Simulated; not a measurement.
# In3Au2Ca2, a composed functional: a self-consistent calculation at fixed positions

Program: an electronic-structure code (development build), plane waves with its own PAW datasets. The cell is a crystal's, with a point defect. It was generated, and needn't be a real material.

## Input

Lengths are in Å, energies in eV and positions fractional. Keys for the starting density, mixing and convergence are left out.

```yaml
crystal:
  lattice:
    - [4.436609, 0.009742, -0.004236]
    - [2.206832, -5.200968, 0.00364]
    - [0.007051, 0.008139, -7.367291]
  atoms:
    - { symbol: In, position: [0.393213, 0.273627, 0.011121] }
    - { symbol: In, position: [0.599025, 0.793742, 0.468902] }
    - { symbol: In, position: [0.727556, 0.705195, 0.044735] }
    - { symbol: Au, position: [0.821974, 0.429918, 0.704333] }
    - { symbol: Au, position: [0.267241, 0.581702, 0.270566] }
    - { symbol: Ca, position: [0.124378, 0.77533, 0.737654] }
    - { symbol: Ca, position: [0.863563, 0.128793, 0.278298] }
kpoints:
  mp_grid: { grid: [5, 4, 3], shift: [0.5, 0.0, 0.5] }
magnetization:
  spin_polarized: false
scf:
  occupations: { method: fermi_dirac }
  lower_state_search: "off"
hamiltonian:
  pseudopotentials: { kind: paw }
  xc:
    exchange: { pbe: { weight: 1.0, kappa: 1.291, mu: 0.1259 } }
    correlation: lda
basis:
  ecutwfc: 420
```

## Result

- Free energy: -46541.0771 eV per cell, -6648.7253 eV per atom (its zero depends on the PAW datasets)
- Energy extrapolated to zero smearing: -46541.0155 eV per cell
- Valence electrons: 97
- k-points at the start of the run: 31
- Spin: not polarised

Electrons near each atom are the smooth valence density's integral over a sphere (radii in Å: In 1.40, Au 1.40, Ca 1.40). The spheres may overlap, only waves up to 11 Å⁻¹ are summed, and the values aren't ionic charges.

| Atom | Electrons |
|---|---|
| In 1 | 11.66 |
| In 2 | 11.71 |
| In 3 | 11.60 |
| Au 4 | 17.92 |
| Au 5 | 18.07 |
| Ca 6 | 8.56 |
| Ca 7 | 8.58 |

Long-wave Fourier components of the smooth valence density, as its integral over the cell times exp(-iG·r), in electrons:

| h k l | d, Å | Re | Im |
|---|---|---|---|
| 0 0 1 | 7.367 | 1.92 | -6.76 |
| 0 1 0 | 5.206 | -23.5 | 13.0 |
| 0 1 -1 | 4.256 | -6.97 | -5.02 |
| 0 1 1 | 4.247 | 2.81 | -12.0 |
| 1 0 0 | 4.088 | -2.25 | 8.02 |
| 1 1 0 | 4.075 | 0.03 | 0.24 |
| 0 0 2 | 3.684 | -12.8 | -5.30 |
| 1 0 1 | 3.579 | -16.2 | 5.43 |
| 1 0 -1 | 3.571 | 9.01 | -13.9 |
| 1 1 1 | 3.567 | 11.0 | 6.12 |
| 1 1 -1 | 3.564 | -26.5 | 16.7 |
| 0 1 -2 | 3.010 | 15.3 | -4.04 |
| 0 1 2 | 3.004 | 11.5 | 8.89 |
| 1 0 2 | 2.740 | -13.5 | 4.43 |

This state isn't known to be the ground state.
